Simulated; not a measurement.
# Ba2Pb2F2, PBEsol with spin-orbit coupling: a self-consistent calculation at fixed positions

Program: an electronic-structure code (development build), plane waves with its own PAW datasets. The cell is a known structure type with other elements put in, at an estimated volume. It was generated, and needn't be a real material.

## Input

Lengths are in Å, energies in eV and positions fractional. Keys for the starting density, mixing and convergence are left out.

```yaml
crystal:
  lattice:
    - [4.583332, 0.0, 0.0]
    - [0.0, 4.583332, 0.0]
    - [0.0, 0.0, 7.565344]
  atoms:
    - { symbol: Ba, position: [0.25, 0.25, 0.1911] }
    - { symbol: Ba, position: [0.75, 0.75, 0.8089] }
    - { symbol: Pb, position: [0.25, 0.25, 0.6497] }
    - { symbol: Pb, position: [0.75, 0.75, 0.3503] }
    - { symbol: F, position: [0.75, 0.25, 0.0] }
    - { symbol: F, position: [0.25, 0.75, 0.0] }
kpoints:
  mp_grid: { grid: [4, 4, 3], shift: [0.0, 0.0, 0.0] }
magnetization:
  noncollinear: true
  spin_orbit: true
scf:
  occupations: { method: cold, width: 0.0486 }
hamiltonian:
  pseudopotentials: { kind: paw_fr }
  xc: pbesol
basis:
  ecutwfc: 420
```

## Result

- Free energy: -36926.2446 eV per cell, -6154.3741 eV per atom (its zero depends on the PAW datasets)
- Energy extrapolated to zero smearing: -36926.2436 eV per cell
- Valence electrons: 62
- k-points at the start of the run: 12
- Spin: spinor wavefunctions, with every site's spin moment under 0.01 μB

Electrons near each atom are the smooth valence density's integral over a sphere (radii in Å: Ba 1.40, Pb 1.40, F 0.96). The spheres may overlap, only waves up to 11 Å⁻¹ are summed, and the values aren't ionic charges.

| Atom | Electrons |
|---|---|
| Ba 1 | 7.38 |
| Ba 2 | 7.38 |
| Pb 3 | 12.09 |
| Pb 4 | 12.09 |
| F 5 | 6.67 |
| F 6 | 6.67 |

Long-wave Fourier components of the smooth valence density, as its integral over the cell times exp(-iG·r), in electrons:

| h k l | d, Å | Re | Im |
|---|---|---|---|
| 0 0 1 | 7.565 | 4.64 | 0.00 |
| 0 1 1 | 3.920 | 5.83 | 0.00 |
| 0 1 -1 | 3.920 | -5.83 | 0.00 |
| 1 0 1 | 3.920 | 5.83 | 0.00 |
| 1 0 -1 | 3.920 | -5.83 | 0.00 |
| 0 0 2 | 3.783 | -0.54 | 0.00 |
| 1 1 0 | 3.241 | -12.5 | 0.00 |
| 1 -1 0 | 3.241 | 12.5 | 0.00 |
| 1 1 1 | 2.979 | 17.2 | 0.00 |
| 1 1 -1 | 2.979 | 17.2 | 0.00 |
| 1 -1 1 | 2.979 | -17.2 | 0.00 |
| 1 -1 -1 | 2.979 | -17.2 | 0.00 |
| 0 1 2 | 2.917 | -18.2 | 0.00 |
| 0 1 -2 | 2.917 | 18.2 | 0.00 |

This state isn't known to be the ground state.
